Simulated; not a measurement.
# PdSF6, a composed functional: a self-consistent calculation at fixed positions

Program: an electronic-structure code (development build), plane waves with its own PAW datasets. The cell is a known structure type with other elements put in, at an estimated volume. It was generated, and needn't be a real material.

## Input

Lengths are in Å, energies in eV and positions fractional. Keys for the starting density, mixing and convergence are left out.

```yaml
crystal:
  lattice:
    - [5.14873566, 0.0, 0.0]
    - [-2.57436733, 4.45894029, 0.0]
    - [0.0, -2.97262352, 4.87688852]
  atoms:
    - { symbol: Pd, position: [0.0, 0.0, 0.0] }
    - { symbol: S, position: [0.5, 0.0, 0.5] }
    - { symbol: F, position: [0.2743, 0.1651, 0.7361] }
    - { symbol: F, position: [0.571, 0.8453, 0.7361] }
    - { symbol: F, position: [0.8908, 0.4618, 0.7361] }
    - { symbol: F, position: [0.7257, 0.8349, 0.2639] }
    - { symbol: F, position: [0.429, 0.1547, 0.2639] }
    - { symbol: F, position: [0.1092, 0.5382, 0.2639] }
kpoints:
  mp_grid: { grid: [4, 5, 4], shift: [0.0, 0.5, 0.0] }
magnetization:
  spin_polarized: false
scf:
  occupations: { method: fermi_dirac }
  lower_state_search: "off"
hamiltonian:
  pseudopotentials: { kind: paw }
  xc:
    exchange: { pbe: { weight: 1.0, kappa: 0.475, mu: 0.1648 } }
    correlation: lyp
basis:
  ecutwfc: 420
```

## Result

- Free energy: -12620.0508 eV per cell, -1577.5063 eV per atom (its zero depends on the PAW datasets)
- Energy extrapolated to zero smearing: -12619.9546 eV per cell
- Valence electrons: 66
- k-points at the start of the run: 42
- Spin: not polarised

Electrons near each atom are the smooth valence density's integral over a sphere (radii in Å: Pd 1.40, S 1.32, F 0.96). The spheres may overlap, only waves up to 11 Å⁻¹ are summed, and the values aren't ionic charges.

| Atom | Electrons |
|---|---|
| Pd 1 | 16.76 |
| S 2 | 5.14 |
| F 3 | 6.59 |
| F 4 | 6.59 |
| F 5 | 6.59 |
| F 6 | 6.59 |
| F 7 | 6.59 |
| F 8 | 6.59 |

Long-wave Fourier components of the smooth valence density, as its integral over the cell times exp(-iG·r), in electrons:

| h k l | d, Å | Re | Im |
|---|---|---|---|
| 0 0 1 | 4.877 | 7.56 | 0.00 |
| 1 -1 0 | 4.265 | 7.12 | 0.00 |
| 0 1 -1 | 4.265 | 7.12 | 0.00 |
| 1 0 0 | 4.265 | 7.12 | 0.00 |
| 0 1 0 | 3.807 | 17.5 | 0.00 |
| 1 -1 1 | 3.807 | 17.5 | 0.00 |
| 1 0 -1 | 3.807 | 17.5 | 0.00 |
| 1 -1 -1 | 2.828 | 12.3 | 0.00 |
| 0 1 -2 | 2.828 | 12.3 | 0.00 |
| 1 0 1 | 2.828 | 12.3 | 0.00 |
| 1 -2 1 | 2.574 | -2.55 | 0.00 |
| 1 1 -1 | 2.574 | -2.55 | 0.00 |
| 2 -1 0 | 2.574 | -2.55 | 0.00 |
| 0 1 1 | 2.446 | 10.7 | 0.00 |

This state isn't known to be the ground state.
